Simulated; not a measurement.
# Be2ZnPt4, PBE: a self-consistent calculation at fixed positions

Program: an electronic-structure code (development build), plane waves with its own PAW datasets. The cell is a known structure type with other elements put in, at an estimated volume. It was generated, and needn't be a real material.

## Input

Lengths are in Å, energies in eV and positions fractional. Keys for the starting density, mixing and convergence are left out.

```yaml
crystal:
  lattice:
    - [0.0, 4.837661, 0.0]
    - [4.837661, 0.0, 0.0]
    - [2.41883, 2.41883, -4.926793]
  atoms:
    - { symbol: Be, position: [0.5, 0.5, 0.0] }
    - { symbol: Zn, position: [0.0, 0.0, 0.0] }
    - { symbol: Be, position: [0.75, 0.25, 0.5] }
    - { symbol: Pt, position: [0.375, 0.375, 0.75] }
    - { symbol: Pt, position: [0.625, 0.125, 0.25] }
    - { symbol: Pt, position: [0.875, 0.875, 0.75] }
    - { symbol: Pt, position: [0.125, 0.625, 0.25] }
kpoints:
  mp_grid: { grid: [4, 4, 4], shift: [0.0, 0.0, 0.5] }
magnetization:
  spin_polarized: false
scf:
  occupations: { method: fermi_dirac }
  lower_state_search: "off"
hamiltonian:
  pseudopotentials: { kind: paw }
  xc: pbe
basis:
  ecutwfc: 420
```

## Result

- Free energy: -53590.6445 eV per cell, -7655.8064 eV per atom (its zero depends on the PAW datasets)
- Energy extrapolated to zero smearing: -53590.5971 eV per cell
- Valence electrons: 88
- k-points at the start of the run: 12
- Spin: not polarised

Electrons near each atom are the smooth valence density's integral over a sphere (radii in Å: Be 1.31, Zn 1.40, Pt 1.40). The spheres may overlap, only waves up to 11 Å⁻¹ are summed, and the values aren't ionic charges.

| Atom | Electrons |
|---|---|
| Be 1 | 3.15 |
| Zn 2 | 13.49 |
| Be 3 | 3.16 |
| Pt 4 | 17.14 |
| Pt 5 | 17.14 |
| Pt 6 | 17.14 |
| Pt 7 | 17.14 |

Long-wave Fourier components of the smooth valence density, as its integral over the cell times exp(-iG·r), in electrons:

| h k l | d, Å | Re | Im |
|---|---|---|---|
| 0 0 1 | 4.927 | 10.4 | 0.00 |
| 0 1 1 | 4.343 | 8.74 | 1.22 |
| 1 0 1 | 4.343 | 8.74 | -1.22 |
| 0 1 0 | 4.343 | 8.74 | -1.22 |
| 1 0 0 | 4.343 | 8.74 | 1.22 |
| 1 1 1 | 3.421 | 8.96 | 0.00 |
| 1 -1 0 | 3.421 | 8.96 | 0.00 |
| 1 1 2 | 2.810 | 9.16 | -40.7 |
| 1 1 0 | 2.810 | 9.16 | 40.7 |
| 1 -1 1 | 2.810 | 9.16 | 40.7 |
| 1 -1 -1 | 2.810 | 9.16 | -40.7 |
| 0 1 2 | 2.717 | 7.46 | -0.38 |
| 1 0 2 | 2.717 | 7.46 | 0.38 |
| 0 1 -1 | 2.717 | 7.46 | 0.38 |

This state isn't known to be the ground state.
